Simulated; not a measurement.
# YSi2Hg2K2MnSe2O6, PBE: a self-consistent calculation at fixed positions

Program: an electronic-structure code (development build), plane waves with its own PAW datasets. The cell is a stack of two films. It was generated, and needn't be a real material.

## Input

Lengths are in Å, energies in eV and positions fractional. Keys for the starting density, mixing and convergence are left out.

```yaml
crystal:
  lattice:
    - [4.883917, 0.026681, 0.01916]
    - [2.474309, 5.869263, 0.042528]
    - [0.037301, 0.0529, 9.699054]
  atoms:
    - { symbol: "Y", position: [0.954642, 0.555422, 0.170007] }
    - { symbol: Si, position: [0.297471, 0.90273, 0.316469] }
    - { symbol: Si, position: [0.64026, 0.230921, 0.031812] }
    - { symbol: Hg, position: [0.26408, 0.994889, 0.075279] }
    - { symbol: Hg, position: [0.685634, 0.137615, 0.251591] }
    - { symbol: K, position: [0.646675, 0.451772, 0.795526] }
    - { symbol: K, position: [0.122988, 0.553783, 0.577814] }
    - { symbol: Mn, position: [0.36296, 0.012947, 0.692266] }
    - { symbol: Se, position: [0.839589, 0.047981, 0.47701] }
    - { symbol: Se, position: [0.907676, 0.963676, 0.893171] }
    - { symbol: O, position: [0.212292, 0.308211, 0.846258] }
    - { symbol: O, position: [0.006212, 0.199421, 0.53988] }
    - { symbol: O, position: [0.545807, 0.17299, 0.544282] }
    - { symbol: O, position: [0.488838, 0.737273, 0.52764] }
    - { symbol: O, position: [0.181245, 0.846661, 0.828153] }
    - { symbol: O, position: [0.710543, 0.842639, 0.832866] }
kpoints:
  mp_grid: { grid: [4, 3, 2], shift: [0.5, 0.5, 0.5] }
magnetization:
  spin_polarized: false
scf:
  occupations: { method: fermi_dirac, width: 0.1376 }
  lower_state_search: "off"
hamiltonian:
  pseudopotentials: { kind: paw }
  xc: pbe
basis:
  ecutwfc: 420
```

## Result

- Free energy: -54045.1271 eV per cell, -3377.8204 eV per atom (its zero depends on the PAW datasets)
- Energy extrapolated to zero smearing: -54044.7692 eV per cell
- Valence electrons: 160
- k-points at the start of the run: 12
- Spin: not polarised

Electrons near each atom are the smooth valence density's integral over a sphere (radii in Å: Y 1.40, Si 1.40, Hg 1.40, K 1.40, Mn 1.40, Se 1.40, O 0.95). The spheres may overlap, only waves up to 11 Å⁻¹ are summed, and the values aren't ionic charges.

| Atom | Electrons |
|---|---|
| Y 1 | 8.64 |
| Si 2 | 3.15 |
| Si 3 | 3.80 |
| Hg 4 | 18.81 |
| Hg 5 | 19.06 |
| K 6 | 7.97 |
| K 7 | 7.93 |
| Mn 8 | 14.27 |
| Se 9 | 17.81 |
| Se 10 | 18.60 |
| O 11 | 5.43 |
| O 12 | 5.84 |
| O 13 | 6.08 |
| O 14 | 5.44 |
| O 15 | 6.32 |
| O 16 | 5.92 |

Long-wave Fourier components of the smooth valence density, as its integral over the cell times exp(-iG·r), in electrons:

| h k l | d, Å | Re | Im |
|---|---|---|---|
| 0 0 1 | 9.698 | 2.17 | 11.5 |
| 0 1 0 | 5.855 | 57.7 | -13.5 |
| 0 1 1 | 5.037 | -5.99 | 7.96 |
| 0 1 -1 | 4.988 | 17.5 | 9.00 |
| 0 0 2 | 4.849 | 0.94 | -5.45 |
| 1 1 0 | 4.525 | 9.87 | 5.81 |
| 1 0 0 | 4.490 | 4.65 | 5.87 |
| 1 1 1 | 4.119 | 6.72 | -15.2 |
| 1 1 -1 | 4.083 | -12.3 | -4.06 |
| 1 0 1 | 4.079 | 20.3 | -11.2 |
| 1 0 -1 | 4.070 | -7.81 | -9.63 |
| 0 1 2 | 3.755 | 4.99 | 6.89 |
| 0 1 -2 | 3.715 | 12.9 | -1.73 |
| 1 1 2 | 3.327 | -11.2 | 17.2 |

This state isn't known to be the ground state.
